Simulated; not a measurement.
# Nd2N2, PBE +U: a self-consistent calculation at fixed positions

Program: an electronic-structure code (development build), plane waves with its own PAW datasets. The cell is a known structure type with other elements put in, at an estimated volume. It was generated, and needn't be a real material.

## Input

Lengths are in Å, energies in eV and positions fractional. Keys for the starting density, mixing and convergence are left out.

```yaml
crystal:
  lattice:
    - [2.53252, 2.53252, 5.06504]
    - [-2.53252, 2.53252, 0.0]
    - [2.53252, 2.53252, 0.0]
  atoms:
    - { symbol: Nd, position: [0.0, 0.0, 0.0], spin: 3.0 }
    - { symbol: Nd, position: [0.5, 0.5, 0.0], spin: 3.0 }
    - { symbol: "N", position: [0.0, 0.5, 0.5] }
    - { symbol: "N", position: [0.5, 0.0, 0.5] }
kpoints:
  mp_grid: { grid: [4, 5, 6], shift: [0.0, 0.5, 0.0] }
magnetization:
  spin_polarized: true
scf:
  occupations: { method: fermi_dirac, width: 0.0144 }
hamiltonian:
  pseudopotentials: { kind: paw }
  xc: pbe
  hubbard: { projectors: atomic, sites: [{ species: Nd, l: f, u_eff: 5.55 }] }
basis:
  ecutwfc: 420
```

## Result

- Free energy: -15433.5964 eV per cell, -3858.3991 eV per atom (its zero depends on the PAW datasets)
- Energy extrapolated to zero smearing: -15433.5963 eV per cell
- Valence electrons: 38
- k-points at the start of the run: 62 (the crystal's symmetry wasn't imposed)
- Spin: collinear
- Total spin moment of the cell: about 6.0 μB

Electrons near each atom are the smooth valence density's integral over a sphere (radii in Å: Nd 1.40, N 1.02). The spheres may overlap, only waves up to 11 Å⁻¹ are summed, and the values aren't ionic charges. The spin moments are the program's own, from other spheres that don't overlap.

| Atom | Electrons | Spin moment, μB |
|---|---|---|
| Nd 1 | 11.59 | 2.93 |
| Nd 2 | 11.59 | 2.93 |
| N 3 | 4.80 | -0.11 |
| N 4 | 4.80 | -0.11 |

Long-wave Fourier components of the smooth valence density, as its integral over the cell times exp(-iG·r), in electrons:

| h k l | d, Å | Re | Im |
|---|---|---|---|
| 0 0 1 | 2.924 | 5.78 | 0.00 |
| 1 1 0 | 2.924 | 5.78 | 0.00 |
| 1 -1 0 | 2.924 | 5.78 | 0.00 |
| 2 0 1 | 2.924 | 5.78 | 0.00 |
| 1 1 1 | 2.533 | 16.2 | 0.00 |
| 1 -1 1 | 2.533 | 16.2 | 0.00 |
| 2 0 0 | 2.533 | 16.2 | 0.00 |
| 0 2 0 | 1.791 | 7.63 | 0.00 |
| 1 1 -1 | 1.791 | 7.62 | 0.00 |
| 1 -1 -1 | 1.791 | 7.62 | 0.00 |
| 2 0 2 | 1.791 | 7.62 | 0.00 |
| 3 1 1 | 1.791 | 7.62 | 0.00 |
| 3 -1 1 | 1.791 | 7.62 | 0.00 |
| 0 2 1 | 1.527 | 0.20 | 0.00 |

This state isn't known to be the ground state. An open f shell has many self-consistent states, and a run often ends in a higher one.
